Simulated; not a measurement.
# O3Se2Co2La2, a composed functional: a self-consistent calculation at fixed positions

Program: an electronic-structure code (development build), plane waves with its own PAW datasets. The cell is strained, with displaced atoms. It was generated, and needn't be a real material.

## Input

Lengths are in Å, energies in eV and positions fractional. Keys for the starting density, mixing and convergence are left out.

```yaml
crystal:
  lattice:
    - [0.082975, 4.00117, -0.086997]
    - [4.098192, 0.082977, -0.038948]
    - [2.17872, 2.238945, -9.756519]
  atoms:
    - { symbol: O, position: [0.252421, 0.726007, 0.491422] }
    - { symbol: O, position: [0.739259, 0.261173, 0.507084] }
    - { symbol: O, position: [0.503908, 0.506146, 0.992963] }
    - { symbol: Se, position: [0.091882, 0.066262, 0.819979] }
    - { symbol: Se, position: [0.896828, 0.902456, 0.198267] }
    - { symbol: Co, position: [0.982382, 0.524006, 0.99063] }
    - { symbol: Co, position: [0.523979, 0.982868, 0.015288] }
    - { symbol: La, position: [0.671799, 0.667154, 0.626221] }
    - { symbol: La, position: [0.282412, 0.321745, 0.381078] }
kpoints:
  mp_grid: { grid: [5, 5, 2], shift: [0.0, 0.0, 0.0] }
magnetization:
  spin_polarized: false
scf:
  occupations: { method: fermi_dirac, width: 0.0143 }
  lower_state_search: "off"
hamiltonian:
  pseudopotentials: { kind: paw }
  xc: { exchange: r2scan, correlation: pbesol }
basis:
  ecutwfc: 500
```

## Result

- Free energy: -35508.7357 eV per cell, -3945.4151 eV per atom (its zero depends on the PAW datasets)
- Energy extrapolated to zero smearing: -35508.7337 eV per cell
- Valence electrons: 106
- k-points at the start of the run: 26
- Spin: not polarised

Electrons near each atom are the smooth valence density's integral over a sphere (radii in Å: O 0.95, Se 1.40, Co 1.39, La 1.40). The spheres may overlap, only waves up to 11 Å⁻¹ are summed, and the values aren't ionic charges.

| Atom | Electrons |
|---|---|
| O 1 | 5.81 |
| O 2 | 5.81 |
| O 3 | 5.69 |
| Se 4 | 15.12 |
| Se 5 | 15.09 |
| Co 6 | 16.54 |
| Co 7 | 16.41 |
| La 8 | 8.23 |
| La 9 | 8.32 |

Long-wave Fourier components of the smooth valence density, as its integral over the cell times exp(-iG·r), in electrons:

| h k l | d, Å | Re | Im |
|---|---|---|---|
| 0 0 1 | 9.686 | 24.3 | -0.77 |
| 0 0 2 | 4.843 | 26.6 | 1.77 |
| 0 1 1 | 4.021 | 13.2 | 2.34 |
| 0 1 0 | 3.993 | 10.3 | 5.77 |
| 1 0 1 | 3.946 | 11.5 | 4.68 |
| 1 0 0 | 3.882 | 11.3 | 3.95 |
| 0 1 2 | 3.486 | -5.17 | -1.03 |
| 1 0 2 | 3.463 | 0.77 | 8.50 |
| 0 1 -1 | 3.432 | 2.00 | 5.97 |
| 1 0 -1 | 3.337 | -0.83 | 2.69 |
| 0 0 3 | 3.229 | 5.76 | 2.25 |
| 1 1 1 | 2.920 | -0.31 | 3.65 |
| 1 0 3 | 2.841 | -31.9 | 10.5 |
| 0 1 3 | 2.839 | -30.1 | -1.05 |

This state isn't known to be the ground state.
